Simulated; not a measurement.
# Ru2Zn6, r2SCAN: a self-consistent calculation at fixed positions

Program: an electronic-structure code (development build), plane waves with its own PAW datasets. The cell matches entry 7007706 of the Crystallography Open Database, at 1.028 times its volume per atom.

## Input

Lengths are in Å, energies in eV and positions fractional. Keys for the starting density, mixing and convergence are left out.

```yaml
crystal:
  lattice:
    - [0.0, 3.80359, 0.0]
    - [3.80359, 0.0, 0.0]
    - [1.901795, 1.901795, -7.84691]
  atoms:
    - { symbol: Ru, position: [0.11755, 0.11755, 0.7649] }
    - { symbol: Ru, position: [0.88245, 0.88245, 0.2351] }
    - { symbol: Zn, position: [0.5, 0.0, 0.0] }
    - { symbol: Zn, position: [0.0, 0.5, 0.0] }
    - { symbol: Zn, position: [0.75, 0.25, 0.5] }
    - { symbol: Zn, position: [0.25, 0.75, 0.5] }
    - { symbol: Zn, position: [0.62872, 0.62872, 0.74256] }
    - { symbol: Zn, position: [0.37128, 0.37128, 0.25744] }
kpoints:
  mp_grid: { grid: [5, 5, 3], shift: [0.5, 0.5, 0.0] }
magnetization:
  spin_polarized: false
scf:
  occupations: { method: fermi_dirac }
  lower_state_search: "off"
hamiltonian:
  pseudopotentials: { kind: paw }
  xc: r2scan
basis:
  ecutwfc: 500
```

## Result

- Free energy: -31736.7087 eV per cell, -3967.0886 eV per atom (its zero depends on the PAW datasets)
- Energy extrapolated to zero smearing: -31736.6563 eV per cell
- Valence electrons: 104
- k-points at the start of the run: 24
- Spin: not polarised

Electrons near each atom are the smooth valence density's integral over a sphere (radii in Å: Ru 1.40, Zn 1.40). The spheres may overlap, only waves up to 11 Å⁻¹ are summed, and the values aren't ionic charges.

| Atom | Electrons |
|---|---|
| Ru 1 | 15.15 |
| Ru 2 | 15.15 |
| Zn 3 | 11.59 |
| Zn 4 | 11.59 |
| Zn 5 | 11.49 |
| Zn 6 | 11.49 |
| Zn 7 | 11.49 |
| Zn 8 | 11.49 |

Long-wave Fourier components of the smooth valence density, as the integral over the cell of the density times exp(-iG·r), in electrons:

| h k l | d, Å | Re | Im |
|---|---|---|---|
| 0 0 1 | 7.847 | 1.69 | 0.00 |
| 0 0 2 | 3.924 | -4.05 | 0.00 |
| 0 1 0 | 3.697 | 4.02 | 0.00 |
| 0 1 1 | 3.697 | 4.02 | 0.00 |
| 1 0 0 | 3.697 | 4.02 | 0.00 |
| 1 0 1 | 3.697 | 4.02 | 0.00 |
| 0 1 2 | 3.076 | 1.03 | 0.00 |
| 0 1 -1 | 3.076 | 1.03 | 0.00 |
| 1 0 2 | 3.076 | 1.03 | 0.00 |
| 1 0 -1 | 3.076 | 1.03 | 0.00 |
| 1 1 1 | 2.689 | 1.40 | 0.00 |
| 1 -1 0 | 2.689 | 1.40 | 0.00 |
| 0 0 3 | 2.616 | -2.54 | 0.00 |
| 1 1 0 | 2.544 | 0.76 | 0.00 |

This state isn't known to be the ground state.
